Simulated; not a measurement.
# Rh6CaAs4, r2SCAN: a self-consistent calculation at fixed positions

Program: an electronic-structure code (development build), plane waves with its own PAW datasets. The cell is a slab in vacuum. It was generated, and needn't be a real material.

## Input

Lengths are in Å, energies in eV and positions fractional. Keys for the starting density, mixing and convergence are left out.

```yaml
crystal:
  lattice:
    - [3.90687, 0.0, 0.0]
    - [-0.065448, -6.952971, 0.0]
    - [0.0, 0.0, 14.684037]
  atoms:
    - { symbol: Rh, position: [0.043291, 0.041466, 0.353918] }
    - { symbol: Rh, position: [0.011502, 0.348742, 0.095698] }
    - { symbol: Rh, position: [0.045221, 0.648405, 0.35657] }
    - { symbol: Ca, position: [0.017806, 0.849742, 0.126081] }
    - { symbol: As, position: [0.51209, 0.130476, 0.044171] }
    - { symbol: As, position: [0.535682, 0.843237, 0.29154] }
    - { symbol: As, position: [0.498143, 0.56845, 0.046105] }
    - { symbol: As, position: [0.038848, 0.350915, 0.268316] }
    - { symbol: Rh, position: [0.518007, 0.553649, 0.213705] }
    - { symbol: Rh, position: [0.554457, 0.336509, 0.383158] }
    - { symbol: Rh, position: [0.508657, 0.148435, 0.213988] }
kpoints:
  mp_grid: { grid: [5, 3, 1], shift: [0.0, 0.0, 0.0] }
magnetization:
  spin_polarized: false
scf:
  occupations: { method: fermi_dirac, width: 0.1362 }
  lower_state_search: "off"
hamiltonian:
  pseudopotentials: { kind: paw }
  xc: r2scan
basis:
  ecutwfc: 500
```

## Result

- Free energy: -59773.3390 eV per cell, -5433.9399 eV per atom (its zero depends on the PAW datasets)
- Energy extrapolated to zero smearing: -59773.0866 eV per cell
- Valence electrons: 172
- k-points at the start of the run: 8
- Spin: not polarised

Electrons near each atom are the smooth valence density's integral over a sphere (radii in Å: Rh 1.40, Ca 1.40, As 1.40). The spheres may overlap, only waves up to 11 Å⁻¹ are summed, and the values aren't ionic charges.

| Atom | Electrons |
|---|---|
| Rh 1 | 16.21 |
| Rh 2 | 16.28 |
| Rh 3 | 16.21 |
| Ca 4 | 8.48 |
| As 5 | 14.05 |
| As 6 | 14.51 |
| As 7 | 14.07 |
| As 8 | 14.61 |
| Rh 9 | 16.53 |
| Rh 10 | 16.10 |
| Rh 11 | 16.47 |

Long-wave Fourier components of the smooth valence density, as its integral over the cell times exp(-iG·r), in electrons:

| h k l | d, Å | Re | Im |
|---|---|---|---|
| 0 0 1 | 14.684 | 17.9 | -123 |
| 0 0 2 | 7.342 | -30.8 | 3.99 |
| 0 1 0 | 6.953 | -15.2 | -21.6 |
| 0 1 1 | 6.284 | -18.8 | 0.66 |
| 0 1 -1 | 6.284 | 5.93 | -17.3 |
| 0 1 2 | 5.048 | -10.0 | 2.79 |
| 0 1 -2 | 5.048 | 5.76 | -10.5 |
| 0 0 3 | 4.895 | 37.5 | -17.9 |
| 0 1 3 | 4.002 | -5.17 | 8.34 |
| 0 1 -3 | 4.002 | 11.1 | -2.38 |
| 1 0 0 | 3.907 | -16.8 | -1.77 |
| 1 0 1 | 3.775 | -18.8 | 8.39 |
| 1 0 -1 | 3.775 | -15.4 | -7.00 |
| 0 0 4 | 3.671 | -9.23 | -33.1 |

This state isn't known to be the ground state.
